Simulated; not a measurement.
# Li4Au4Sn4, PBEsol: a self-consistent calculation at fixed positions

Program: an electronic-structure code (development build), plane waves with its own PAW datasets. The cell is strained, with displaced atoms. It was generated, and needn't be a real material.

## Input

Lengths are in Å, energies in eV and positions fractional. Keys for the starting density, mixing and convergence are left out.

```yaml
crystal:
  lattice:
    - [7.052811, 3.993698, 0.087582]
    - [-2.362179, 4.01317, -0.014343]
    - [0.065869, 0.016623, 5.999247]
  atoms:
    - { symbol: Li, position: [0.995216, 0.993474, 0.994274] }
    - { symbol: Li, position: [0.492874, 0.494047, 0.999278] }
    - { symbol: Li, position: [0.993828, 0.989099, 0.501733] }
    - { symbol: Li, position: [0.496084, 0.508205, 0.502793] }
    - { symbol: Au, position: [0.164822, 0.501051, 0.252147] }
    - { symbol: Au, position: [0.659471, 0.993071, 0.246849] }
    - { symbol: Au, position: [0.327775, 0.991006, 0.757007] }
    - { symbol: Au, position: [0.828482, 0.506643, 0.742695] }
    - { symbol: Sn, position: [0.332248, 0.007611, 0.248171] }
    - { symbol: Sn, position: [0.841634, 0.502398, 0.249578] }
    - { symbol: Sn, position: [0.156525, 0.48914, 0.76545] }
    - { symbol: Sn, position: [0.681338, 0.999765, 0.745023] }
kpoints:
  mp_grid: { grid: [3, 4, 3], shift: [0.0, 0.5, 0.5] }
magnetization:
  spin_polarized: false
scf:
  occupations: { method: fermi_dirac }
  lower_state_search: "off"
hamiltonian:
  pseudopotentials: { kind: paw }
  xc: pbesol
basis:
  ecutwfc: 420
```

## Result

- Free energy: -76644.8753 eV per cell, -6387.0729 eV per atom (its zero depends on the PAW datasets)
- Energy extrapolated to zero smearing: -76644.8169 eV per cell
- Valence electrons: 144
- k-points at the start of the run: 18
- Spin: not polarised

Electrons near each atom are the smooth valence density's integral over a sphere (radii in Å: Li 1.40, Au 1.40, Sn 1.40). The spheres may overlap, only waves up to 11 Å⁻¹ are summed, and the values aren't ionic charges.

| Atom | Electrons |
|---|---|
| Li 1 | 2.66 |
| Li 2 | 2.61 |
| Li 3 | 2.65 |
| Li 4 | 2.60 |
| Au 5 | 17.98 |
| Au 6 | 17.93 |
| Au 7 | 17.91 |
| Au 8 | 18.02 |
| Sn 9 | 12.34 |
| Sn 10 | 12.32 |
| Sn 11 | 12.33 |
| Sn 12 | 12.35 |

Long-wave Fourier components of the smooth valence density, as its integral over the cell times exp(-iG·r), in electrons:

| h k l | d, Å | Re | Im |
|---|---|---|---|
| 1 0 0 | 8.102 | 1.94 | 0.22 |
| 0 0 1 | 5.998 | 1.02 | 0.09 |
| 1 0 1 | 4.872 | -1.70 | -0.67 |
| 1 0 -1 | 4.772 | 1.19 | -3.61 |
| 0 1 0 | 4.656 | 0.01 | 1.50 |
| 1 -1 0 | 4.066 | -39.0 | 0.00 |
| 2 0 0 | 4.051 | -40.1 | -0.26 |
| 1 1 0 | 4.008 | -41.5 | -0.49 |
| 0 1 -1 | 3.688 | 0.89 | -0.43 |
| 0 1 1 | 3.667 | 0.20 | -0.16 |
| 2 0 1 | 3.391 | -13.8 | -4.16 |
| 1 -1 1 | 3.391 | 12.9 | 2.02 |
| 1 1 1 | 3.341 | 13.7 | 3.18 |
| 1 -1 -1 | 3.341 | -13.7 | -1.19 |

This state isn't known to be the ground state.
